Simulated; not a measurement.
# Sr8Pb4, PBE with spin-orbit coupling: a self-consistent calculation at fixed positions

Program: an electronic-structure code (development build), plane waves with its own PAW datasets. The cell is a known structure type with other elements put in, at an estimated volume. It was generated, and needn't be a real material.

## Input

Lengths are in Å, energies in eV and positions fractional. Keys for the starting density, mixing and convergence are left out.

```yaml
crystal:
  lattice:
    - [-6.103691, 0.0, 0.0]
    - [3.051845, 0.0, 10.315686]
    - [3.051845, 5.460386, 0.0]
  atoms:
    - { symbol: Sr, position: [0.04615, 0.0923, 0.25] }
    - { symbol: Sr, position: [0.20385, 0.4077, 0.25] }
    - { symbol: Sr, position: [0.95385, 0.9077, 0.75] }
    - { symbol: Sr, position: [0.79615, 0.5923, 0.75] }
    - { symbol: Sr, position: [0.4571, 0.25, 0.9142] }
    - { symbol: Sr, position: [0.7929, 0.25, 0.5858] }
    - { symbol: Sr, position: [0.5429, 0.75, 0.0858] }
    - { symbol: Sr, position: [0.2071, 0.75, 0.4142] }
    - { symbol: Pb, position: [0.49898, 0.99796, 0.25] }
    - { symbol: Pb, position: [0.75102, 0.50204, 0.25] }
    - { symbol: Pb, position: [0.50102, 0.00204, 0.75] }
    - { symbol: Pb, position: [0.24898, 0.49796, 0.75] }
kpoints:
  mp_grid: { grid: [4, 2, 4], shift: [0.0, 0.0, 0.0] }
magnetization:
  noncollinear: true
  spin_orbit: true
scf:
  occupations: { method: fermi_dirac }
hamiltonian:
  pseudopotentials: { kind: paw_fr }
  xc: pbe
basis:
  ecutwfc: 420
```

## Result

- Free energy: -76137.6103 eV per cell, -6344.8009 eV per atom (its zero depends on the PAW datasets)
- Energy extrapolated to zero smearing: -76137.4040 eV per cell
- Valence electrons: 136
- k-points at the start of the run: 14
- Spin: spinor wavefunctions, with every site's spin moment under 0.01 μB

Electrons near each atom are the smooth valence density's integral over a sphere (radii in Å: Sr 1.40, Pb 1.40). The spheres may overlap, only waves up to 11 Å⁻¹ are summed, and the values aren't ionic charges.

| Atom | Electrons |
|---|---|
| Sr 1 | 8.17 |
| Sr 2 | 8.17 |
| Sr 3 | 8.17 |
| Sr 4 | 8.17 |
| Sr 5 | 8.20 |
| Sr 6 | 8.20 |
| Sr 7 | 8.20 |
| Sr 8 | 8.20 |
| Pb 9 | 12.39 |
| Pb 10 | 12.39 |
| Pb 11 | 12.39 |
| Pb 12 | 12.39 |

Long-wave Fourier components of the smooth valence density, as its integral over the cell times exp(-iG·r), in electrons:

| h k l | d, Å | Re | Im |
|---|---|---|---|
| 1 -1 0 | 5.159 | -14.3 | 0.00 |
| 1 0 0 | 5.159 | -14.3 | 0.00 |
| 1 0 -1 | 5.159 | -14.3 | 0.00 |
| 1 -1 -1 | 5.159 | 14.3 | 0.00 |
| 0 2 0 | 5.158 | 27.1 | 0.00 |
| 0 1 1 | 4.826 | -0.34 | 0.00 |
| 0 1 -1 | 4.826 | 0.34 | 0.00 |
| 1 1 0 | 4.212 | -13.0 | 0.00 |
| 1 1 -1 | 4.212 | 13.0 | 0.00 |
| 1 -2 0 | 4.212 | -13.0 | 0.00 |
| 1 -2 -1 | 4.212 | -13.0 | 0.00 |
| 1 2 -1 | 3.262 | 2.80 | 0.00 |
| 1 -3 0 | 3.262 | 2.80 | 0.00 |
| 1 -3 -1 | 3.262 | -2.80 | 0.00 |

This state isn't known to be the ground state.
